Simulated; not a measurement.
# Si2F6, revPBE: a self-consistent calculation at fixed positions

Program: an electronic-structure code (development build), plane waves with its own PAW datasets. The cell is a known structure type with other elements put in, at an estimated volume. It was generated, and needn't be a real material.

## Input

Lengths are in Å, energies in eV and positions fractional. Keys for the starting density, mixing and convergence are left out.

```yaml
crystal:
  lattice:
    - [4.988603, 0.0, 0.0]
    - [-2.494302, 4.320258, 0.0]
    - [-2.494302, 1.440086, 4.309787]
  atoms:
    - { symbol: Si, position: [0.0, 0.0, 0.0] }
    - { symbol: Si, position: [0.5, 0.5, 0.5] }
    - { symbol: F, position: [0.1424, 0.6425, 0.2499] }
    - { symbol: F, position: [0.3575, 0.25, 0.2499] }
    - { symbol: F, position: [0.75, 0.8576, 0.2499] }
    - { symbol: F, position: [0.8576, 0.3575, 0.7501] }
    - { symbol: F, position: [0.6425, 0.75, 0.7501] }
    - { symbol: F, position: [0.25, 0.1424, 0.7501] }
kpoints:
  mp_grid: { grid: [5, 5, 4], shift: [0.0, 0.0, 0.5] }
magnetization:
  spin_polarized: false
scf:
  occupations: { method: methfessel_paxton, width: 0.1508 }
  lower_state_search: "off"
hamiltonian:
  pseudopotentials: { kind: paw }
  xc: revpbe
basis:
  ecutwfc: 420
```

## Result

- Free energy: -6136.0472 eV per cell, -767.0059 eV per atom (its zero depends on the PAW datasets)
- Energy extrapolated to zero smearing: -6136.0476 eV per cell
- Valence electrons: 50
- k-points at the start of the run: 50
- Spin: not polarised

Electrons near each atom are the smooth valence density's integral over a sphere (radii in Å: Si 1.40, F 0.96). The spheres may overlap, only waves up to 11 Å⁻¹ are summed, and the values aren't ionic charges.

| Atom | Electrons |
|---|---|
| Si 1 | 4.63 |
| Si 2 | 4.62 |
| F 3 | 6.78 |
| F 4 | 6.78 |
| F 5 | 6.78 |
| F 6 | 6.78 |
| F 7 | 6.78 |
| F 8 | 6.78 |

Long-wave Fourier components of the smooth valence density, as its integral over the cell times exp(-iG·r), in electrons:

| h k l | d, Å | Re | Im |
|---|---|---|---|
| 0 0 1 | 4.310 | 0.02 | 0.00 |
| 0 1 1 | 3.592 | 9.29 | 0.00 |
| 1 0 -1 | 3.592 | 9.29 | 0.00 |
| 1 -1 0 | 3.592 | 9.29 | 0.00 |
| 0 1 -1 | 2.588 | -4.53 | 0.00 |
| 1 0 1 | 2.588 | -4.53 | 0.00 |
| 1 -1 -2 | 2.588 | -4.52 | 0.00 |
| 1 1 0 | 2.494 | -12.1 | 0.00 |
| 1 -2 -1 | 2.494 | -12.1 | 0.00 |
| 2 -1 -1 | 2.494 | -12.1 | 0.00 |
| 1 1 1 | 2.159 | 19.2 | 0.00 |
| 1 1 -1 | 2.159 | -19.2 | 0.00 |
| 1 -2 0 | 2.159 | 19.2 | 0.00 |
| 1 -2 -2 | 2.159 | -19.2 | 0.00 |

This state isn't known to be the ground state.
